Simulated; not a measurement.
# CuO6TeBa2, r2SCAN: a self-consistent calculation at fixed positions

Program: an electronic-structure code (development build), plane waves with its own PAW datasets. The cell matches entry 1521262 of the Crystallography Open Database, at 1.024 times its volume per atom.

## Input

Lengths are in Å, energies in eV and positions fractional. Keys for the starting density, mixing and convergence are left out.

```yaml
crystal:
  lattice:
    - [-2.81776192, 2.81776192, 4.35625801]
    - [2.81776192, -2.81776192, 4.35625801]
    - [2.81776192, 2.81776192, -4.35625801]
  atoms:
    - { symbol: Cu, position: [0.0, 0.0, 0.0] }
    - { symbol: O, position: [0.244, 0.263, 0.507] }
    - { symbol: O, position: [0.263, 0.756, 0.019] }
    - { symbol: O, position: [0.756, 0.737, 0.493] }
    - { symbol: O, position: [0.737, 0.244, 0.981] }
    - { symbol: Te, position: [0.5, 0.5, 0.0] }
    - { symbol: O, position: [0.281, 0.281, 0.0] }
    - { symbol: O, position: [0.719, 0.719, 0.0] }
    - { symbol: Ba, position: [0.75, 0.25, 0.5] }
    - { symbol: Ba, position: [0.25, 0.75, 0.5] }
kpoints:
  mp_grid: { grid: [4, 4, 5], shift: [0.5, 0.5, 0.5] }
magnetization:
  spin_polarized: false
scf:
  occupations: { method: gaussian, width: 0.1812 }
  lower_state_search: "off"
hamiltonian:
  pseudopotentials: { kind: paw }
  xc: r2scan
basis:
  ecutwfc: 500
```

## Result

- Free energy: -28970.5792 eV per cell, -2897.0579 eV per atom (its zero depends on the PAW datasets)
- Energy extrapolated to zero smearing: -28970.5514 eV per cell
- Valence electrons: 91
- k-points at the start of the run: 40
- Spin: not polarised

Electrons near each atom are the smooth valence density's integral over a sphere (radii in Å: Cu 1.40, O 0.95, Te 1.40, Ba 1.40). The spheres may overlap, only waves up to 11 Å⁻¹ are summed, and the values aren't ionic charges.

| Atom | Electrons |
|---|---|
| Cu 1 | 18.57 |
| O 2 | 5.74 |
| O 3 | 5.74 |
| O 4 | 5.74 |
| O 5 | 5.74 |
| Te 6 | 15.18 |
| O 7 | 5.76 |
| O 8 | 5.76 |
| Ba 9 | 7.37 |
| Ba 10 | 7.37 |

Long-wave Fourier components of the smooth valence density, as its integral over the cell times exp(-iG·r), in electrons:

| h k l | d, Å | Re | Im |
|---|---|---|---|
| 0 1 0 | 4.732 | 1.94 | 0.00 |
| 0 1 -1 | 4.732 | 1.94 | 0.00 |
| 1 0 0 | 4.732 | 1.94 | 0.00 |
| 1 0 -1 | 4.732 | 1.94 | 0.00 |
| 1 1 -1 | 4.356 | 28.0 | 0.00 |
| 0 0 1 | 3.985 | 27.0 | 0.00 |
| 1 -1 0 | 3.985 | 27.0 | 0.00 |
| 0 2 -1 | 2.940 | 21.4 | 0.00 |
| 1 1 0 | 2.940 | 21.4 | 0.00 |
| 1 1 -2 | 2.940 | 21.4 | 0.00 |
| 2 0 -1 | 2.940 | 21.4 | 0.00 |
| 1 -1 1 | 2.818 | 20.2 | 0.00 |
| 1 -1 -1 | 2.818 | 20.2 | 0.00 |
| 1 2 -2 | 2.582 | 9.59 | 0.00 |

This state isn't known to be the ground state.
